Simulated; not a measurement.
# Ni3YbH2, PBE: a self-consistent calculation at fixed positions

Program: an electronic-structure code (development build), plane waves with its own PAW datasets. The cell is a known structure type with other elements put in, at an estimated volume. It was generated, and needn't be a real material.

## Input

Lengths are in Å, energies in eV and positions fractional. Keys for the starting density, mixing and convergence are left out.

```yaml
crystal:
  lattice:
    - [5.047151, 0.0, 0.0]
    - [-2.523576, 4.370964, 0.0]
    - [0.0, 0.0, 3.057652]
  atoms:
    - { symbol: Ni, position: [0.5, 0.0, 0.5] }
    - { symbol: Ni, position: [0.5, 0.5, 0.5] }
    - { symbol: Ni, position: [0.0, 0.5, 0.5] }
    - { symbol: Yb, position: [0.0, 0.0, 0.0] }
    - { symbol: H, position: [0.3333, 0.6667, 0.0] }
    - { symbol: H, position: [0.6666, 0.3333, 0.0] }
kpoints:
  mp_grid: { grid: [4, 4, 6], shift: [0.0, 0.0, 0.5] }
magnetization:
  spin_polarized: false
scf:
  occupations: { method: gaussian, width: 0.1777 }
  lower_state_search: "off"
hamiltonian:
  pseudopotentials: { kind: paw }
  xc: pbe
basis:
  ecutwfc: 420
```

## Result

- Free energy: -31345.7389 eV per cell, -5224.2898 eV per atom (its zero depends on the PAW datasets)
- Energy extrapolated to zero smearing: -31345.6855 eV per cell
- Valence electrons: 80
- k-points at the start of the run: 21
- Spin: not polarised

Electrons near each atom are the smooth valence density's integral over a sphere (radii in Å: Ni 1.38, Yb 1.40, H 0.66). The spheres may overlap, only waves up to 11 Å⁻¹ are summed, and the values aren't ionic charges.

| Atom | Electrons |
|---|---|
| Ni 1 | 17.61 |
| Ni 2 | 17.61 |
| Ni 3 | 17.61 |
| Yb 4 | 22.08 |
| H 5 | 0.53 |
| H 6 | 0.53 |

Long-wave Fourier components of the smooth valence density, as its integral over the cell times exp(-iG·r), in electrons:

| h k l | d, Å | Re | Im |
|---|---|---|---|
| 0 1 0 | 4.371 | 3.18 | 0.00 |
| 1 -1 0 | 4.371 | 3.18 | 0.00 |
| 1 0 0 | 4.371 | 3.18 | 0.00 |
| 0 0 1 | 3.058 | -23.4 | 0.00 |
| 1 1 0 | 2.524 | 3.26 | 0.00 |
| 1 -2 0 | 2.524 | 3.26 | 0.00 |
| 2 -1 0 | 2.524 | 3.26 | 0.00 |
| 0 1 1 | 2.506 | 26.3 | 0.00 |
| 0 1 -1 | 2.506 | 26.3 | 0.00 |
| 1 0 1 | 2.506 | 26.3 | 0.00 |
| 1 0 -1 | 2.506 | 26.3 | 0.00 |
| 1 -1 1 | 2.506 | 26.3 | 0.00 |
| 1 -1 -1 | 2.506 | 26.3 | 0.00 |
| 0 2 0 | 2.186 | 46.2 | 0.00 |

This state isn't known to be the ground state.
